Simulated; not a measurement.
# U2B6Re2, PBE: a self-consistent calculation at fixed positions

Program: an electronic-structure code (development build), plane waves with its own PAW datasets. The cell matches entry 1510951 of the Crystallography Open Database, at 1.000 times its volume per atom.

## Input

Lengths are in Å, energies in eV and positions fractional. Keys for the starting density, mixing and convergence are left out.

```yaml
crystal:
  lattice:
    - [5.083581, 0.0, 0.0]
    - [-2.541791, 4.402513, 0.0]
    - [0.0, 0.0, 5.095583]
  atoms:
    - { symbol: U, position: [0.3333, 0.6667, 0.25] }
    - { symbol: U, position: [0.6666, 0.3333, 0.75] }
    - { symbol: B, position: [0.774, 0.548, 0.25] }
    - { symbol: B, position: [0.226, 0.774, 0.75] }
    - { symbol: B, position: [0.452, 0.226, 0.25] }
    - { symbol: B, position: [0.226, 0.452, 0.75] }
    - { symbol: B, position: [0.774, 0.226, 0.25] }
    - { symbol: B, position: [0.548, 0.774, 0.75] }
    - { symbol: Re, position: [0.0, 0.0, 0.0] }
    - { symbol: Re, position: [0.0, 0.0, 0.5] }
kpoints:
  mp_grid: { grid: [4, 4, 4], shift: [0.0, 0.0, 0.5] }
magnetization:
  spin_polarized: false
scf:
  occupations: { method: fermi_dirac }
  lower_state_search: "off"
hamiltonian:
  pseudopotentials: { kind: paw }
  xc: pbe
basis:
  ecutwfc: 420
```

## Result

- Free energy: -50858.0336 eV per cell, -5085.8034 eV per atom (its zero depends on the PAW datasets)
- Energy extrapolated to zero smearing: -50857.9345 eV per cell
- Valence electrons: 76
- k-points at the start of the run: 14
- Spin: not polarised

Electrons near each atom are the smooth valence density's integral over a sphere (radii in Å: U 1.40, B 1.15, Re 1.40). The spheres may overlap, only waves up to 11 Å⁻¹ are summed, and the values aren't ionic charges.

| Atom | Electrons |
|---|---|
| U 1 | 11.03 |
| U 2 | 11.03 |
| B 3 | 3.45 |
| B 4 | 3.45 |
| B 5 | 3.45 |
| B 6 | 3.45 |
| B 7 | 3.45 |
| B 8 | 3.45 |
| Re 9 | 13.97 |
| Re 10 | 13.97 |

Long-wave Fourier components of the smooth valence density, as the integral over the cell of the density times exp(-iG·r), in electrons:

| h k l | d, Å | Re | Im |
|---|---|---|---|
| 0 1 0 | 4.402 | 10.7 | 0.00 |
| 1 0 0 | 4.402 | 10.7 | 0.00 |
| 1 -1 0 | 4.402 | 10.7 | 0.00 |
| 0 1 1 | 3.331 | 5.51 | 0.00 |
| 0 1 -1 | 3.331 | -5.51 | 0.00 |
| 1 0 1 | 3.331 | -5.51 | 0.00 |
| 1 0 -1 | 3.331 | 5.51 | 0.00 |
| 1 -1 1 | 3.331 | 5.51 | 0.00 |
| 1 -1 -1 | 3.331 | -5.51 | 0.00 |
| 0 0 2 | 2.548 | -0.78 | 0.00 |
| 1 1 0 | 2.542 | 21.3 | 0.00 |
| 1 -2 0 | 2.542 | 21.3 | 0.00 |
| 2 -1 0 | 2.542 | 21.3 | 0.00 |
| 0 1 2 | 2.205 | 14.4 | 0.00 |

This state isn't known to be the ground state.
